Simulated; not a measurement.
# NiLa, PBE: a self-consistent calculation at fixed positions

Program: an electronic-structure code (development build), plane waves with its own PAW datasets. The cell is a known structure type with other elements put in, then strained and with its atoms displaced. It was generated, and needn't be a real material.

## Input

Lengths are in Å, energies in eV and positions fractional. Keys for the starting density, mixing and convergence are left out.

```yaml
crystal:
  lattice:
    - [3.633454, -0.024985, -0.005016]
    - [-0.024985, 3.62249, -0.001128]
    - [-0.005016, -0.001128, 3.609305]
  atoms:
    - { symbol: Ni, position: [0.988067, 0.032062, 0.871641] }
    - { symbol: La, position: [0.440079, 0.480843, 0.469284] }
kpoints:
  mp_grid: { grid: [5, 5, 5], shift: [0.0, 0.0, 0.0] }
magnetization:
  spin_polarized: false
scf:
  occupations: { method: tetrahedron }
  lower_state_search: "off"
hamiltonian:
  pseudopotentials: { kind: paw }
  xc: pbe
basis:
  ecutwfc: 420
```

## Result

- Free energy: -12090.1055 eV per cell, -6045.0528 eV per atom (its zero depends on the PAW datasets)
- Valence electrons: 29
- k-points at the start of the run: 63
- Spin: not polarised

Electrons near each atom are the smooth valence density's integral over a sphere (radii in Å: Ni 1.38, La 1.40). The spheres may overlap, only waves up to 11 Å⁻¹ are summed, and the values aren't ionic charges.

| Atom | Electrons |
|---|---|
| Ni 1 | 17.41 |
| La 2 | 8.28 |

Long-wave Fourier components of the smooth valence density, as its integral over the cell times exp(-iG·r), in electrons:

| h k l | d, Å | Re | Im |
|---|---|---|---|
| 1 0 0 | 3.633 | 9.85 | -0.87 |
| 0 1 0 | 3.622 | 9.26 | -3.62 |
| 0 0 1 | 3.609 | 5.03 | 9.69 |
| 1 -1 0 | 2.583 | 14.9 | 4.18 |
| 1 0 -1 | 2.564 | 12.1 | -7.84 |
| 0 1 -1 | 2.558 | 9.52 | -10.8 |
| 1 0 1 | 2.557 | 10.4 | 11.2 |
| 0 1 1 | 2.556 | 13.0 | 8.00 |
| 1 1 0 | 2.548 | 14.9 | -0.23 |
| 1 -1 -1 | 2.102 | 7.58 | -5.60 |
| 1 -1 1 | 2.099 | 3.48 | 8.80 |
| 1 1 -1 | 2.084 | 4.72 | -9.17 |
| 1 1 1 | 2.079 | 7.05 | 5.68 |
| 2 0 0 | 1.817 | 10.1 | 2.01 |

This state isn't known to be the ground state.
